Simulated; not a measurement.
# U2N2Sb, r2SCAN +U: a self-consistent calculation at fixed positions

Program: an electronic-structure code (development build), plane waves with its own PAW datasets. The cell matches entry 1539546 of the Crystallography Open Database, at 1.041 times its volume per atom.

## Input

Lengths are in Å, energies in eV and positions fractional. Keys for the starting density, mixing and convergence are left out.

```yaml
crystal:
  lattice:
    - [0.0, 3.944862, 0.0]
    - [3.944862, 0.0, 0.0]
    - [1.972431, 1.972431, -6.242408]
  atoms:
    - { symbol: U, position: [0.344, 0.344, 0.312] }
    - { symbol: U, position: [0.656, 0.656, 0.688] }
    - { symbol: "N", position: [0.75, 0.25, 0.5] }
    - { symbol: "N", position: [0.25, 0.75, 0.5] }
    - { symbol: Sb, position: [0.0, 0.0, 0.0] }
kpoints:
  mp_grid: { grid: [5, 5, 3], shift: [0.5, 0.5, 0.0] }
magnetization:
  spin_polarized: false
scf:
  occupations: { method: fermi_dirac, width: 0.0747 }
hamiltonian:
  pseudopotentials: { kind: paw }
  xc: r2scan
  hubbard: { projectors: atomic, sites: [{ species: U, l: f, u_eff: 5.26 }] }
basis:
  ecutwfc: 500
```

## Result

- Free energy: -35465.3332 eV per cell, -7093.0666 eV per atom (its zero depends on the PAW datasets)
- Energy extrapolated to zero smearing: -35465.3047 eV per cell
- Valence electrons: 53
- k-points at the start of the run: 38 (the crystal's symmetry wasn't imposed)
- Spin: not polarised

Electrons near each atom are the smooth valence density's integral over a sphere (radii in Å: U 1.40, N 1.02, Sb 1.40). The spheres may overlap, only waves up to 11 Å⁻¹ are summed, and the values aren't ionic charges.

| Atom | Electrons |
|---|---|
| U 1 | 10.90 |
| U 2 | 10.90 |
| N 3 | 5.06 |
| N 4 | 5.06 |
| Sb 5 | 13.23 |

Eigenvalues of the Hubbard occupation matrices (for one spin):

- U 1 5f: 0.04 0.04 0.08 0.08 0.08 0.12 0.96
- U 2 5f: 0.04 0.04 0.08 0.08 0.08 0.12 0.96

Long-wave Fourier components of the smooth valence density, as the integral over the cell of the density times exp(-iG·r), in electrons:

| h k l | d, Å | Re | Im |
|---|---|---|---|
| 0 0 1 | 6.242 | -4.58 | 0.00 |
| 0 1 0 | 3.762 | 2.37 | -0.01 |
| 0 1 1 | 3.762 | 2.37 | -0.01 |
| 1 0 0 | 3.762 | 2.35 | 0.00 |
| 1 0 1 | 3.762 | 2.35 | 0.00 |
| 0 0 2 | 3.121 | 8.39 | 0.00 |
| 0 1 2 | 2.863 | 18.3 | -0.02 |
| 0 1 -1 | 2.863 | 18.3 | -0.02 |
| 1 0 2 | 2.863 | 18.3 | 0.00 |
| 1 0 -1 | 2.863 | 18.3 | 0.00 |
| 1 1 1 | 2.789 | 11.2 | -0.06 |
| 1 -1 0 | 2.789 | 11.2 | 0.05 |
| 1 1 0 | 2.547 | 10.6 | 0.02 |
| 1 1 2 | 2.547 | 10.7 | 0.02 |

This state isn't known to be the ground state.
